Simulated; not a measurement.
# HoP2V2, a composed functional: a self-consistent calculation at fixed positions

Program: an electronic-structure code (development build), plane waves with its own PAW datasets. The cell is a known structure type with other elements put in, at an estimated volume. It was generated, and needn't be a real material.

## Input

Lengths are in Å, energies in eV and positions fractional. Keys for the starting density, mixing and convergence are left out.

```yaml
crystal:
  lattice:
    - [0.0, 4.01646733, 0.0]
    - [4.01646733, 0.0, 0.0]
    - [2.00823367, 2.00823367, -4.81986273]
  atoms:
    - { symbol: Ho, position: [0.0, 0.0, 0.0] }
    - { symbol: P, position: [0.375, 0.375, 0.25] }
    - { symbol: P, position: [0.625, 0.625, 0.75] }
    - { symbol: V, position: [0.75, 0.25, 0.5] }
    - { symbol: V, position: [0.25, 0.75, 0.5] }
kpoints:
  mp_grid: { grid: [5, 5, 4], shift: [0.5, 0.5, 0.0] }
magnetization:
  spin_polarized: false
scf:
  occupations: { method: methfessel_paxton, width: 0.1493 }
  lower_state_search: "off"
hamiltonian:
  pseudopotentials: { kind: paw }
  xc: { exchange: { b88: 0.68, slater: 0.32 }, correlation: pbe }
basis:
  ecutwfc: 420
```

## Result

- Free energy: -18518.7300 eV per cell, -3703.7460 eV per atom (its zero depends on the PAW datasets)
- Energy extrapolated to zero smearing: -18518.7130 eV per cell
- Valence electrons: 57
- k-points at the start of the run: 33
- Spin: not polarised

Electrons near each atom are the smooth valence density's integral over a sphere (radii in Å: Ho 1.40, P 1.39, V 1.40). The spheres may overlap, only waves up to 11 Å⁻¹ are summed, and the values aren't ionic charges.

| Atom | Electrons |
|---|---|
| Ho 1 | 19.03 |
| P 2 | 5.08 |
| P 3 | 5.08 |
| V 4 | 12.68 |
| V 5 | 12.68 |

Long-wave Fourier components of the smooth valence density, as its integral over the cell times exp(-iG·r), in electrons:

| h k l | d, Å | Re | Im |
|---|---|---|---|
| 0 0 1 | 4.820 | -4.32 | 0.00 |
| 0 1 1 | 3.708 | 11.8 | 0.00 |
| 1 0 1 | 3.708 | 11.8 | 0.00 |
| 0 1 0 | 3.708 | 11.8 | 0.00 |
| 1 0 0 | 3.708 | 11.8 | 0.00 |
| 1 1 1 | 2.840 | 0.14 | 0.00 |
| 1 -1 0 | 2.840 | 0.14 | 0.00 |
| 0 1 2 | 2.509 | 13.4 | 0.00 |
| 0 1 -1 | 2.509 | 13.4 | 0.00 |
| 1 0 2 | 2.509 | 13.4 | 0.00 |
| 1 0 -1 | 2.509 | 13.4 | 0.00 |
| 1 1 2 | 2.447 | 25.6 | 0.00 |
| 1 1 0 | 2.447 | 25.6 | 0.00 |
| 1 -1 1 | 2.447 | 25.6 | 0.00 |

This state isn't known to be the ground state.
